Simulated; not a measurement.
# Mn2Sb2S4Br2, PBE: a self-consistent calculation at fixed positions

Program: an electronic-structure code (development build), plane waves with its own PAW datasets. The cell is strained, with displaced atoms. It was generated, and needn't be a real material.

## Input

Lengths are in Å, energies in eV and positions fractional. Keys for the starting density, mixing and convergence are left out.

```yaml
crystal:
  lattice:
    - [-0.004973, 3.828478, -0.030402]
    - [6.354531, -1.922419, -0.047308]
    - [0.262314, 0.075445, -9.488715]
  atoms:
    - { symbol: Mn, position: [0.979632, 0.988731, 0.486136] }
    - { symbol: Sb, position: [0.287028, 0.577621, 0.802288] }
    - { symbol: Sb, position: [0.711914, 0.391801, 0.205067] }
    - { symbol: S, position: [0.924785, 0.849993, 0.764879] }
    - { symbol: S, position: [0.07419, 0.164184, 0.240125] }
    - { symbol: Br, position: [0.366467, 0.73493, 0.437768] }
    - { symbol: Br, position: [0.625526, 0.255274, 0.570601] }
    - { symbol: S, position: [0.347481, 0.720415, 0.036874] }
    - { symbol: S, position: [0.654331, 0.281089, 0.960409] }
    - { symbol: Mn, position: [0.964647, 0.986989, 0.002485] }
kpoints:
  mp_grid: { grid: [5, 3, 2], shift: [0.0, 0.0, 0.5] }
magnetization:
  spin_polarized: false
scf:
  occupations: { method: fermi_dirac }
  lower_state_search: "off"
hamiltonian:
  pseudopotentials: { kind: paw }
  xc: pbe
basis:
  ecutwfc: 420
```

## Result

- Free energy: -29941.5766 eV per cell, -2994.1577 eV per atom (its zero depends on the PAW datasets)
- Energy extrapolated to zero smearing: -29941.3377 eV per cell
- Valence electrons: 98
- k-points at the start of the run: 15
- Spin: not polarised

Electrons near each atom are the smooth valence density's integral over a sphere (radii in Å: Mn 1.40, Sb 1.40, S 1.32, Br 1.40). The spheres may overlap, only waves up to 11 Å⁻¹ are summed, and the values aren't ionic charges.

| Atom | Electrons |
|---|---|
| Mn 1 | 14.11 |
| Sb 2 | 12.97 |
| Sb 3 | 13.11 |
| S 4 | 5.29 |
| S 5 | 5.46 |
| Br 6 | 6.06 |
| Br 7 | 6.03 |
| S 8 | 5.30 |
| S 9 | 5.28 |
| Mn 10 | 14.16 |

Long-wave Fourier components of the smooth valence density, as its integral over the cell times exp(-iG·r), in electrons:

| h k l | d, Å | Re | Im |
|---|---|---|---|
| 0 0 1 | 9.485 | 8.33 | -1.26 |
| 0 1 0 | 6.348 | 8.57 | -0.22 |
| 0 1 1 | 5.369 | -20.6 | -2.05 |
| 0 1 -1 | 5.186 | 7.00 | 1.88 |
| 0 0 2 | 4.742 | 11.9 | 2.73 |
| 0 1 2 | 3.869 | 21.7 | 4.37 |
| 0 1 -2 | 3.733 | 41.6 | 3.54 |
| 1 -1 0 | 3.668 | 12.0 | 3.24 |
| 1 0 0 | 3.662 | 14.8 | 3.96 |
| 1 0 1 | 3.446 | 11.9 | -0.41 |
| 1 -1 1 | 3.426 | -12.4 | 1.89 |
| 1 -1 -1 | 3.416 | 9.52 | 0.97 |
| 1 0 -1 | 3.387 | -12.1 | 2.11 |
| 0 2 0 | 3.174 | 14.5 | 4.55 |

This state isn't known to be the ground state.
